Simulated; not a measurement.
# Sb4As2S4, PBEsol: a self-consistent calculation at fixed positions

Program: an electronic-structure code (development build), plane waves with its own PAW datasets. The cell is strained, with displaced atoms. It was generated, and needn't be a real material.

## Input

Lengths are in Å, energies in eV and positions fractional. Keys for the starting density, mixing and convergence are left out.

```yaml
crystal:
  lattice:
    - [-0.050043, 3.955257, 0.093447]
    - [5.434066, -2.045571, 0.022294]
    - [-0.217534, 1.711581, -10.782016]
  atoms:
    - { symbol: Sb, position: [0.836874, 0.740842, 0.813154] }
    - { symbol: Sb, position: [0.078959, 0.25018, 0.168729] }
    - { symbol: Sb, position: [0.819583, 0.213106, 0.575764] }
    - { symbol: Sb, position: [0.233168, 0.691764, 0.382979] }
    - { symbol: As, position: [0.295519, 0.747953, 0.986956] }
    - { symbol: As, position: [0.544314, 0.221742, 0.022797] }
    - { symbol: S, position: [0.218189, 0.203895, 0.792571] }
    - { symbol: S, position: [0.886058, 0.844728, 0.257978] }
    - { symbol: S, position: [0.600926, 0.801477, 0.610183] }
    - { symbol: S, position: [0.454088, 0.305488, 0.413924] }
kpoints:
  mp_grid: { grid: [5, 4, 2], shift: [0.0, 0.5, 0.0] }
magnetization:
  spin_polarized: false
scf:
  occupations: { method: fermi_dirac }
  lower_state_search: "off"
hamiltonian:
  pseudopotentials: { kind: paw }
  xc: pbesol
basis:
  ecutwfc: 420
```

## Result

- Free energy: -38797.0607 eV per cell, -3879.7061 eV per atom (its zero depends on the PAW datasets)
- Energy extrapolated to zero smearing: -38797.0298 eV per cell
- Valence electrons: 114
- k-points at the start of the run: 20
- Spin: not polarised

Electrons near each atom are the smooth valence density's integral over a sphere (radii in Å: Sb 1.40, As 1.40, S 1.32). The spheres may overlap, only waves up to 11 Å⁻¹ are summed, and the values aren't ionic charges.

| Atom | Electrons |
|---|---|
| Sb 1 | 13.02 |
| Sb 2 | 13.25 |
| Sb 3 | 13.06 |
| Sb 4 | 12.94 |
| As 5 | 13.91 |
| As 6 | 14.13 |
| S 7 | 5.15 |
| S 8 | 5.38 |
| S 9 | 5.40 |
| S 10 | 5.25 |

Long-wave Fourier components of the smooth valence density, as its integral over the cell times exp(-iG·r), in electrons:

| h k l | d, Å | Re | Im |
|---|---|---|---|
| 0 0 1 | 10.816 | 10.0 | -2.63 |
| 0 0 2 | 5.408 | 12.9 | 1.29 |
| 0 1 0 | 5.406 | 3.60 | -0.94 |
| 0 1 -1 | 4.897 | 11.4 | -3.45 |
| 0 1 1 | 4.776 | -5.50 | 3.70 |
| 0 1 -2 | 3.885 | 31.7 | 1.04 |
| 0 1 2 | 3.764 | -31.2 | -15.0 |
| 1 -1 0 | 3.710 | -10.5 | 4.64 |
| 1 -1 1 | 3.666 | 8.73 | -6.46 |
| 1 0 0 | 3.662 | 2.93 | -4.76 |
| 0 0 3 | 3.605 | 5.86 | -2.84 |
| 1 0 1 | 3.594 | -25.1 | -11.3 |
| 1 -1 -1 | 3.371 | -3.79 | -17.1 |
| 1 0 -1 | 3.354 | 10.3 | -6.46 |

This state isn't known to be the ground state.
